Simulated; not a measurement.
# TiCs2I6, a composed functional: a self-consistent calculation at fixed positions

Program: an electronic-structure code (development build), plane waves with its own PAW datasets. The cell is a known structure type with other elements put in, at an estimated volume. It was generated, and needn't be a real material.

## Input

Lengths are in Å, energies in eV and positions fractional. Keys for the starting density, mixing and convergence are left out.

```yaml
crystal:
  lattice:
    - [0.0, 5.779749, 5.779749]
    - [5.779749, 0.0, 5.779749]
    - [5.779749, 5.779749, 0.0]
  atoms:
    - { symbol: Ti, position: [0.0, 0.0, 0.0] }
    - { symbol: Cs, position: [0.25, 0.25, 0.25] }
    - { symbol: Cs, position: [0.75, 0.75, 0.75] }
    - { symbol: I, position: [0.77, 0.23, 0.23] }
    - { symbol: I, position: [0.23, 0.77, 0.23] }
    - { symbol: I, position: [0.23, 0.77, 0.77] }
    - { symbol: I, position: [0.77, 0.23, 0.77] }
    - { symbol: I, position: [0.23, 0.23, 0.77] }
    - { symbol: I, position: [0.77, 0.77, 0.23] }
kpoints:
  mp_grid: { grid: [3, 3, 3], shift: [0.0, 0.0, 0.0] }
magnetization:
  spin_polarized: false
scf:
  occupations: { method: cold, width: 0.0117 }
  lower_state_search: "off"
hamiltonian:
  pseudopotentials: { kind: paw }
  xc: { exchange: r2scan, correlation: pbe }
basis:
  ecutwfc: 500
```

## Result

- Free energy: -59052.7165 eV per cell, -6561.4129 eV per atom (its zero depends on the PAW datasets)
- Energy extrapolated to zero smearing: -59052.7165 eV per cell
- Valence electrons: 132
- k-points at the start of the run: 4
- Spin: not polarised

Electrons near each atom are the smooth valence density's integral over a sphere (radii in Å: Ti 1.40, Cs 1.40, I 1.40). The spheres may overlap, only waves up to 11 Å⁻¹ are summed, and the values aren't ionic charges.

| Atom | Electrons |
|---|---|
| Ti 1 | 10.85 |
| Cs 2 | 6.69 |
| Cs 3 | 6.69 |
| I 4 | 15.16 |
| I 5 | 15.16 |
| I 6 | 15.16 |
| I 7 | 15.16 |
| I 8 | 15.16 |
| I 9 | 15.16 |

Long-wave Fourier components of the smooth valence density, as its integral over the cell times exp(-iG·r), in electrons:

| h k l | d, Å | Re | Im |
|---|---|---|---|
| 0 0 1 | 6.674 | 21.8 | 0.00 |
| 0 1 0 | 6.674 | 21.8 | 0.00 |
| 1 0 0 | 6.674 | 21.8 | 0.00 |
| 1 1 1 | 6.674 | 21.8 | 0.00 |
| 0 1 1 | 5.780 | 27.3 | 0.00 |
| 1 0 1 | 5.780 | 27.3 | 0.00 |
| 1 1 0 | 5.780 | 27.3 | 0.00 |
| 0 1 -1 | 4.087 | -5.49 | 0.00 |
| 1 0 -1 | 4.087 | -5.49 | 0.00 |
| 1 1 2 | 4.087 | -5.49 | 0.00 |
| 1 2 1 | 4.087 | -5.49 | 0.00 |
| 1 -1 0 | 4.087 | -5.49 | 0.00 |
| 2 1 1 | 4.087 | -5.49 | 0.00 |
| 0 1 2 | 3.485 | 5.25 | 0.00 |

This state isn't known to be the ground state.
